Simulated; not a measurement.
# CdMnO3, r2SCAN50: a self-consistent calculation at fixed positions

Program: an electronic-structure code (development build), plane waves with its own PAW datasets. The cell is a known structure type with other elements put in, at an estimated volume. It was generated, and needn't be a real material.

## Input

Lengths are in Å, energies in eV and positions fractional. Keys for the starting density, mixing and convergence are left out.

```yaml
crystal:
  lattice:
    - [3.78078984, 0.0, 0.0]
    - [0.0, 3.78078984, 0.0]
    - [0.0, 0.0, 3.78078984]
  atoms:
    - { symbol: Cd, position: [0.0, 0.0, 0.0] }
    - { symbol: Mn, position: [0.5, 0.5, 0.5], spin: 4.5 }
    - { symbol: O, position: [0.0, 0.5, 0.5] }
    - { symbol: O, position: [0.5, 0.0, 0.5] }
    - { symbol: O, position: [0.5, 0.5, 0.0] }
kpoints:
  mp_grid: { grid: [5, 5, 5], shift: [0, 0, 0] }
magnetization:
  spin_polarized: true
scf:
  occupations: { method: fermi_dirac, width: 0.1252 }
hamiltonian:
  pseudopotentials: { kind: paw }
  xc: r2scan50
basis:
  ecutwfc: 500
```

## Result

- Free energy: -13870.7757 eV per cell, -2774.1551 eV per atom (its zero depends on the PAW datasets)
- Energy extrapolated to zero smearing: -13870.7757 eV per cell
- Valence electrons: 53
- k-points at the start of the run: 10
- Spin: collinear
- Total spin moment of the cell: about 3.0 μB

Electrons near each atom are the smooth valence density's integral over a sphere (radii in Å: Cd 1.40, Mn 1.40, O 0.95). The spheres may overlap, only waves up to 11 Å⁻¹ are summed, and the values aren't ionic charges. The spin moments are the program's own, from other spheres that don't overlap.

| Atom | Electrons | Spin moment, μB |
|---|---|---|
| Cd 1 | 18.27 | 0.01 |
| Mn 2 | 15.69 | 2.70 |
| O 3 | 5.79 | 0.00 |
| O 4 | 5.79 | 0.00 |
| O 5 | 5.79 | 0.00 |

Long-wave Fourier components of the smooth valence density, as the integral over the cell of the density times exp(-iG·r), in electrons:

| h k l | d, Å | Re | Im |
|---|---|---|---|
| 0 0 1 | 3.781 | -1.18 | 0.00 |
| 0 1 0 | 3.781 | -1.18 | 0.00 |
| 1 0 0 | 3.781 | -1.18 | 0.00 |
| 0 1 1 | 2.673 | 17.5 | 0.00 |
| 0 1 -1 | 2.673 | 17.5 | 0.00 |
| 1 0 1 | 2.673 | 17.5 | 0.00 |
| 1 0 -1 | 2.673 | 17.5 | 0.00 |
| 1 1 0 | 2.673 | 17.5 | 0.00 |
| 1 -1 0 | 2.673 | 17.5 | 0.00 |
| 1 1 1 | 2.183 | 12.6 | 0.00 |
| 1 1 -1 | 2.183 | 12.6 | 0.00 |
| 1 -1 1 | 2.183 | 12.6 | 0.00 |
| 1 -1 -1 | 2.183 | 12.6 | 0.00 |
| 0 0 2 | 1.890 | 24.0 | 0.00 |

This state isn't known to be the ground state.
